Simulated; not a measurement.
# La2Fe2O6, RPBE: a self-consistent calculation at fixed positions

Program: an electronic-structure code (development build), plane waves with its own PAW datasets. The cell matches entry 1561808 of the Crystallography Open Database, at 0.989 times its volume per atom.

## Input

Lengths are in Å, energies in eV and positions fractional. Keys for the starting density, mixing and convergence are left out.

```yaml
crystal:
  lattice:
    - [2.80361053, 1.6186638, 4.54351945]
    - [-2.80361053, 1.6186638, 4.54351945]
    - [0.0, -3.23732759, 4.54351945]
  atoms:
    - { symbol: La, position: [0.25, 0.25, 0.25] }
    - { symbol: La, position: [0.75, 0.75, 0.75] }
    - { symbol: Fe, position: [0.0, 0.0, 0.0] }
    - { symbol: Fe, position: [0.5, 0.5, 0.5] }
    - { symbol: O, position: [0.30786, 0.19204, 0.75] }
    - { symbol: O, position: [0.75, 0.30786, 0.19204] }
    - { symbol: O, position: [0.19204, 0.75, 0.30786] }
    - { symbol: O, position: [0.69214, 0.80796, 0.25] }
    - { symbol: O, position: [0.25, 0.69214, 0.80796] }
    - { symbol: O, position: [0.80796, 0.25, 0.69214] }
kpoints:
  mp_grid: { grid: [4, 4, 4], shift: [0.0, 0.0, 0.0] }
magnetization:
  spin_polarized: false
scf:
  occupations: { method: gaussian, width: 0.2163 }
  lower_state_search: "off"
hamiltonian:
  pseudopotentials: { kind: paw }
  xc: rpbe
basis:
  ecutwfc: 420
```

## Result

- Free energy: -24912.3342 eV per cell, -2491.2334 eV per atom (its zero depends on the PAW datasets)
- Energy extrapolated to zero smearing: -24912.1891 eV per cell
- Valence electrons: 90
- k-points at the start of the run: 14
- Spin: not polarised

Electrons near each atom are the smooth valence density's integral over a sphere (radii in Å: La 1.40, Fe 1.40, O 0.95). The spheres may overlap, only waves up to 11 Å⁻¹ are summed, and the values aren't ionic charges.

| Atom | Electrons |
|---|---|
| La 1 | 8.13 |
| La 2 | 8.13 |
| Fe 3 | 16.20 |
| Fe 4 | 16.19 |
| O 5 | 5.65 |
| O 6 | 5.65 |
| O 7 | 5.65 |
| O 8 | 5.65 |
| O 9 | 5.65 |
| O 10 | 5.65 |

Long-wave Fourier components of the smooth valence density, as its integral over the cell times exp(-iG·r), in electrons:

| h k l | d, Å | Re | Im |
|---|---|---|---|
| 1 1 1 | 4.543 | 0.02 | 0.00 |
| 0 1 1 | 3.955 | 22.9 | 0.00 |
| 1 0 1 | 3.955 | 22.9 | 0.00 |
| 1 1 0 | 3.955 | 22.9 | 0.00 |
| 0 1 -1 | 2.804 | 19.2 | 0.00 |
| 1 0 -1 | 2.804 | 19.2 | 0.00 |
| 1 -1 0 | 2.804 | 19.2 | 0.00 |
| 1 1 2 | 2.789 | 21.3 | 0.00 |
| 1 2 1 | 2.789 | 21.3 | 0.00 |
| 2 1 1 | 2.789 | 21.3 | 0.00 |
| 0 1 2 | 2.386 | -10.4 | 0.00 |
| 0 2 1 | 2.386 | 10.4 | 0.00 |
| 1 0 2 | 2.386 | 10.4 | 0.00 |
| 1 2 0 | 2.386 | -10.4 | 0.00 |

This state isn't known to be the ground state.
